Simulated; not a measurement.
# SnTl2As2S6, r2SCAN: a self-consistent calculation at fixed positions

Program: an electronic-structure code (development build), plane waves with its own PAW datasets. The cell matches entry 9012866 of the Crystallography Open Database, at 1.038 times its volume per atom.

## Input

Lengths are in Å, energies in eV and positions fractional. Keys for the starting density, mixing and convergence are left out.

```yaml
crystal:
  lattice:
    - [6.76356, 0.0, 0.0]
    - [-3.38178, 5.857415, 0.0]
    - [0.0, 0.0, 7.253614]
  atoms:
    - { symbol: Sn, position: [0.0, 0.0, 0.0] }
    - { symbol: Tl, position: [0.33333, 0.66667, 0.3823] }
    - { symbol: Tl, position: [0.66667, 0.33333, 0.6177] }
    - { symbol: As, position: [0.33333, 0.66667, 0.9266] }
    - { symbol: As, position: [0.66667, 0.33333, 0.0734] }
    - { symbol: S, position: [0.2051, 0.3346, 0.7684] }
    - { symbol: S, position: [0.6654, 0.8705, 0.7684] }
    - { symbol: S, position: [0.1295, 0.7949, 0.7684] }
    - { symbol: S, position: [0.7949, 0.6654, 0.2316] }
    - { symbol: S, position: [0.3346, 0.1295, 0.2316] }
    - { symbol: S, position: [0.8705, 0.2051, 0.2316] }
kpoints:
  mp_grid: { grid: [3, 3, 3], shift: [0.0, 0.0, 0.5] }
magnetization:
  spin_polarized: false
scf:
  occupations: { method: fermi_dirac, width: 0.024 }
  lower_state_search: "off"
hamiltonian:
  pseudopotentials: { kind: paw }
  xc: r2scan
basis:
  ecutwfc: 500
```

## Result

- Free energy: -44124.1361 eV per cell, -4011.2851 eV per atom (its zero depends on the PAW datasets)
- Energy extrapolated to zero smearing: -44124.1361 eV per cell
- Valence electrons: 106
- k-points at the start of the run: 8
- Spin: not polarised

Electrons near each atom are the smooth valence density's integral over a sphere (radii in Å: Sn 1.40, Tl 1.40, As 1.40, S 1.32). The spheres may overlap, only waves up to 11 Å⁻¹ are summed, and the values aren't ionic charges.

| Atom | Electrons |
|---|---|
| Sn 1 | 12.14 |
| Tl 2 | 11.12 |
| Tl 3 | 11.12 |
| As 4 | 14.13 |
| As 5 | 14.13 |
| S 6 | 5.31 |
| S 7 | 5.31 |
| S 8 | 5.31 |
| S 9 | 5.31 |
| S 10 | 5.31 |
| S 11 | 5.31 |

Long-wave Fourier components of the smooth valence density, as its integral over the cell times exp(-iG·r), in electrons:

| h k l | d, Å | Re | Im |
|---|---|---|---|
| 0 0 1 | 7.254 | 23.7 | 0.00 |
| 1 0 0 | 5.857 | -7.71 | 0.00 |
| 0 1 0 | 5.857 | -7.71 | 0.00 |
| 1 -1 0 | 5.857 | -7.71 | 0.00 |
| 1 0 1 | 4.557 | 12.2 | 0.00 |
| 1 0 -1 | 4.557 | 2.03 | 0.00 |
| 0 1 1 | 4.557 | 2.03 | 0.00 |
| 0 1 -1 | 4.557 | 12.2 | 0.00 |
| 1 -1 1 | 4.557 | 2.03 | 0.00 |
| 1 -1 -1 | 4.557 | 12.2 | 0.00 |
| 0 0 2 | 3.627 | 4.14 | 0.00 |
| 1 1 0 | 3.382 | 38.9 | 0.00 |
| 2 -1 0 | 3.382 | 38.9 | 0.00 |
| 1 -2 0 | 3.382 | 38.9 | 0.00 |

This state isn't known to be the ground state.
